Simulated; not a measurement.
# Lu4Ni8, PBE: a self-consistent calculation at fixed positions

Program: an electronic-structure code (development build), plane waves with its own PAW datasets. The cell is a slab in vacuum. It was generated, and needn't be a real material.

## Input

Lengths are in Å, energies in eV and positions fractional. Keys for the starting density, mixing and convergence are left out.

```yaml
crystal:
  lattice:
    - [7.090564, 0.0, 0.0]
    - [0.007371, 5.005729, 0.0]
    - [0.0, 0.0, 20.6948192]
  atoms:
    - { symbol: Lu, position: [0.134613, 0.111045, 0.41073082] }
    - { symbol: Lu, position: [0.633493, 0.627415, 0.53752235] }
    - { symbol: Lu, position: [0.390145, 0.666424, 0.41210929] }
    - { symbol: Lu, position: [0.84105, 0.117955, 0.5298034] }
    - { symbol: Ni, position: [0.743673, 0.352903, 0.41512138] }
    - { symbol: Ni, position: [0.254629, 0.876526, 0.53055989] }
    - { symbol: Ni, position: [0.761179, 0.900681, 0.41130552] }
    - { symbol: Ni, position: [0.225494, 0.352975, 0.51925252] }
    - { symbol: Ni, position: [0.490598, 0.149109, 0.47549527] }
    - { symbol: Ni, position: [0.003793, 0.591245, 0.58448489] }
    - { symbol: Ni, position: [0.004404, 0.660858, 0.4776286] }
    - { symbol: Ni, position: [0.481296, 0.139846, 0.58926918] }
kpoints:
  mp_grid: { grid: [3, 4, 1], shift: [0.0, 0.5, 0.0] }
magnetization:
  spin_polarized: false
scf:
  occupations: { method: gaussian, width: 0.2899 }
  lower_state_search: "off"
hamiltonian:
  pseudopotentials: { kind: paw }
  xc: pbe
efield:
  axis: 3
  dipole_correction: true
basis:
  ecutwfc: 420
```

## Result

- Free energy: -105643.7241 eV per cell, -8803.6437 eV per atom (its zero depends on the PAW datasets)
- Energy extrapolated to zero smearing: -105643.5140 eV per cell
- Valence electrons: 244
- k-points at the start of the run: 6
- Spin: not polarised

Electrons near each atom are the smooth valence density's integral over a sphere (radii in Å: Lu 1.40, Ni 1.38). The spheres may overlap, only waves up to 11 Å⁻¹ are summed, and the values aren't ionic charges.

| Atom | Electrons |
|---|---|
| Lu 1 | 22.95 |
| Lu 2 | 22.95 |
| Lu 3 | 22.91 |
| Lu 4 | 23.06 |
| Ni 5 | 17.55 |
| Ni 6 | 17.76 |
| Ni 7 | 17.59 |
| Ni 8 | 17.84 |
| Ni 9 | 17.90 |
| Ni 10 | 17.51 |
| Ni 11 | 17.85 |
| Ni 12 | 17.44 |

Long-wave Fourier components of the smooth valence density, as its integral over the cell times exp(-iG·r), in electrons:

| h k l | d, Å | Re | Im |
|---|---|---|---|
| 0 0 1 | 20.695 | -222 | -15.4 |
| 0 0 2 | 10.347 | 164 | 22.8 |
| 1 0 0 | 7.091 | -2.59 | 1.07 |
| 0 0 3 | 6.898 | -88.9 | -17.9 |
| 1 0 1 | 6.708 | 1.64 | -1.13 |
| 1 0 -1 | 6.708 | 2.13 | -0.52 |
| 1 0 2 | 5.849 | 0.46 | 0.28 |
| 1 0 -2 | 5.849 | -0.53 | -0.32 |
| 0 0 4 | 5.174 | 18.4 | 1.58 |
| 0 1 0 | 5.006 | 9.50 | -2.39 |
| 1 0 3 | 4.944 | -3.22 | 1.75 |
| 1 0 -3 | 4.944 | -1.39 | 1.49 |
| 0 1 1 | 4.865 | -6.71 | -3.94 |
| 0 1 -1 | 4.865 | -9.56 | 8.42 |

This state isn't known to be the ground state.
